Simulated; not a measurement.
# Zr7O16, PBE +U: a self-consistent calculation at fixed positions

Program: an electronic-structure code (development build), plane waves with its own PAW datasets. The cell is a crystal's, with a point defect. It was generated, and needn't be a real material.

## Input

Lengths are in Å, energies in eV and positions fractional. Keys for the starting density, mixing and convergence are left out.

```yaml
crystal:
  lattice:
    - [0.0, 5.12341394, 5.12341394]
    - [5.12341394, 0.0, 5.12341394]
    - [5.12341394, 5.12341394, 0.0]
  atoms:
    - { symbol: Zr, position: [0.0, 0.0, 0.5] }
    - { symbol: Zr, position: [0.002965598, 0.502965598, 0.002965598] }
    - { symbol: Zr, position: [0.002965598, 0.502965598, 0.491103207] }
    - { symbol: Zr, position: [0.5, 0.0, 0.0] }
    - { symbol: Zr, position: [0.5, 0.0, 0.5] }
    - { symbol: Zr, position: [0.491103207, 0.502965598, 0.002965598] }
    - { symbol: Zr, position: [0.5, 0.5, 0.5] }
    - { symbol: O, position: [0.125, 0.125, 0.125] }
    - { symbol: O, position: [0.125, 0.125, 0.625] }
    - { symbol: O, position: [0.125, 0.625, 0.125] }
    - { symbol: O, position: [0.125, 0.625, 0.625] }
    - { symbol: O, position: [0.625, 0.125, 0.125] }
    - { symbol: O, position: [0.625, 0.125, 0.625] }
    - { symbol: O, position: [0.625, 0.625, 0.125] }
    - { symbol: O, position: [0.625, 0.625, 0.625] }
    - { symbol: O, position: [0.375, 0.375, 0.375] }
    - { symbol: O, position: [0.375, 0.375, 0.875] }
    - { symbol: O, position: [0.375, 0.875, 0.375] }
    - { symbol: O, position: [0.375, 0.875, 0.875] }
    - { symbol: O, position: [0.875, 0.375, 0.375] }
    - { symbol: O, position: [0.875, 0.375, 0.875], spin: 1.0 }
    - { symbol: O, position: [0.875, 0.875, 0.375] }
    - { symbol: O, position: [0.875, 0.875, 0.875] }
kpoints:
  mp_grid: { grid: [3, 3, 3], shift: [0.0, 0.0, 0.0] }
magnetization:
  spin_polarized: true
scf:
  occupations: { method: fermi_dirac }
hamiltonian:
  pseudopotentials: { kind: paw }
  xc: pbe
  hubbard:
    projectors: all-electron-ortho-atomic
    sites: [{ species: O, l: p, u_eff: 6.47 }]
basis:
  ecutwfc: 420
total_charge: -3
```

## Result

- Free energy: -38318.7905 eV per cell, -1666.0344 eV per atom (its zero depends on the PAW datasets)
- Energy extrapolated to zero smearing: -38318.7904 eV per cell
- Valence electrons: 183
- k-points at the start of the run: 6
- Spin: collinear
- Total spin moment of the cell: about 1.0 μB

Electrons near each atom are the smooth valence density's integral over a sphere (radii in Å: Zr 1.40, O 0.95). The spheres may overlap, only waves up to 11 Å⁻¹ are summed, and the values aren't ionic charges. The spin moments are the program's own, from other spheres that don't overlap.

| Atom | Electrons | Spin moment, μB |
|---|---|---|
| Zr 1 | 10.05 | 0.00 |
| Zr 2 | 10.08 | -0.01 |
| Zr 3 | 10.08 | -0.01 |
| Zr 4 | 10.05 | 0.00 |
| Zr 5 | 10.05 | 0.00 |
| Zr 6 | 10.08 | -0.01 |
| Zr 7 | 10.06 | 0.00 |
| O 8 | 5.80 | 0.03 |
| O 9 | 5.80 | 0.03 |
| O 10 | 5.82 | 0.01 |
| O 11 | 5.90 | 0.01 |
| O 12 | 5.80 | 0.03 |
| O 13 | 5.91 | 0.00 |
| O 14 | 5.90 | 0.01 |
| O 15 | 5.90 | 0.01 |
| O 16 | 5.91 | 0.00 |
| O 17 | 5.91 | 0.00 |
| O 18 | 5.91 | 0.01 |
| O 19 | 5.81 | 0.00 |
| O 20 | 5.91 | 0.00 |
| O 21 | 5.56 | 0.82 |
| O 22 | 5.81 | 0.00 |
| O 23 | 5.81 | 0.00 |

Long-wave Fourier components of the smooth valence density, as its integral over the cell times exp(-iG·r), in electrons:

| h k l | d, Å | Re | Im |
|---|---|---|---|
| 0 0 1 | 5.916 | -9.23 | -1.02 |
| 0 1 0 | 5.916 | -8.86 | 0.64 |
| 1 0 0 | 5.916 | -9.23 | -1.02 |
| 1 1 1 | 5.916 | -9.23 | 1.02 |
| 0 1 1 | 5.123 | -8.69 | 1.21 |
| 1 0 1 | 5.123 | -8.69 | -1.21 |
| 1 1 0 | 5.123 | -8.69 | 1.21 |
| 0 1 -1 | 3.623 | -6.55 | -0.52 |
| 1 0 -1 | 3.623 | -7.07 | 0.00 |
| 1 1 2 | 3.623 | -7.07 | 0.00 |
| 1 2 1 | 3.623 | -6.55 | -0.52 |
| 1 -1 0 | 3.623 | -6.55 | 0.52 |
| 2 1 1 | 3.623 | -7.07 | 0.00 |
| 0 1 2 | 3.090 | -6.18 | 0.31 |

This state isn't known to be the ground state.
